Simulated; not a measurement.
# Al4F12, a composed functional: a self-consistent calculation at fixed positions

Program: an electronic-structure code (development build), plane waves with its own PAW datasets. The cell is a slab in vacuum. It was generated, and needn't be a real material.

## Input

Lengths are in Å, energies in eV and positions fractional. Keys for the starting density, mixing and convergence are left out.

```yaml
crystal:
  lattice:
    - [5.06856, 0.0, 0.0]
    - [2.399244, -4.169431, 0.0]
    - [0.0, 0.0, 24.24895106]
  atoms:
    - { symbol: Al, position: [0.800722, 0.806329, 0.43126377] }
    - { symbol: Al, position: [0.492142, 0.511901, 0.6101137] }
    - { symbol: F, position: [0.03645, 0.927286, 0.47865495] }
    - { symbol: F, position: [0.747376, 0.587129, 0.64615451] }
    - { symbol: F, position: [0.903769, 0.48535, 0.47557099] }
    - { symbol: F, position: [0.595168, 0.181132, 0.64783503] }
    - { symbol: F, position: [0.474242, 0.044238, 0.47847101] }
    - { symbol: F, position: [0.186759, 0.727446, 0.64946937] }
    - { symbol: F, position: [0.557655, 0.731877, 0.38888519] }
    - { symbol: F, position: [0.273371, 0.390987, 0.56158913] }
    - { symbol: F, position: [0.69744, 0.155023, 0.38864959] }
    - { symbol: F, position: [0.412745, 0.826967, 0.56650076] }
    - { symbol: F, position: [0.134691, 0.5412, 0.39301487] }
    - { symbol: F, position: [0.83553, 0.254192, 0.56403829] }
    - { symbol: Al, position: [0.480272, 0.453925, 0.35053063] }
    - { symbol: Al, position: [0.15054, 0.138437, 0.51842547] }
kpoints:
  mp_grid: { grid: [4, 4, 1], shift: [0.0, 0.5, 0.0] }
magnetization:
  spin_polarized: false
scf:
  occupations: { method: methfessel_paxton, width: 0.2803 }
  lower_state_search: "off"
hamiltonian:
  pseudopotentials: { kind: paw }
  xc: { exchange: r2scan, correlation: pbe }
efield:
  axis: 3
  dipole_correction: true
  amplitude: 0.236
basis:
  ecutwfc: 500
```

## Result

- Free energy: -11892.2547 eV per cell, -743.2659 eV per atom (its zero depends on the PAW datasets)
- Energy extrapolated to zero smearing: -11892.2306 eV per cell
- Valence electrons: 96
- k-points at the start of the run: 8
- Spin: not polarised

Electrons near each atom are the smooth valence density's integral over a sphere (radii in Å: Al 1.40, F 0.96). The spheres may overlap, only waves up to 11 Å⁻¹ are summed, and the values aren't ionic charges.

| Atom | Electrons |
|---|---|
| Al 1 | 4.52 |
| Al 2 | 5.70 |
| F 3 | 6.87 |
| F 4 | 6.61 |
| F 5 | 6.89 |
| F 6 | 6.64 |
| F 7 | 6.87 |
| F 8 | 6.66 |
| F 9 | 6.86 |
| F 10 | 6.82 |
| F 11 | 6.92 |
| F 12 | 6.88 |
| F 13 | 6.84 |
| F 14 | 6.85 |
| Al 15 | 3.67 |
| Al 16 | 4.75 |

Long-wave Fourier components of the smooth valence density, as the integral over the cell of the density times exp(-iG·r), in electrons:

| h k l | d, Å | Re | Im |
|---|---|---|---|
| 0 0 1 | 24.249 | -78.1 | 7.44 |
| 0 0 2 | 12.124 | 36.2 | -7.57 |
| 0 0 3 | 8.083 | 3.39 | -0.05 |
| 0 0 4 | 6.062 | -20.6 | 8.04 |
| 0 0 5 | 4.850 | 13.9 | -7.78 |
| 1 0 0 | 4.393 | -5.89 | 4.37 |
| 1 0 1 | 4.323 | 4.24 | -3.84 |
| 1 0 -1 | 4.323 | 1.44 | -0.69 |
| 1 1 0 | 4.269 | 1.20 | 2.47 |
| 1 1 1 | 4.204 | 2.66 | 4.82 |
| 1 1 -1 | 4.204 | -0.95 | -4.85 |
| 0 1 0 | 4.169 | -4.65 | 2.09 |
| 1 0 2 | 4.130 | 0.42 | 0.39 |
| 1 0 -2 | 4.130 | 7.68 | -5.38 |

This state isn't known to be the ground state.
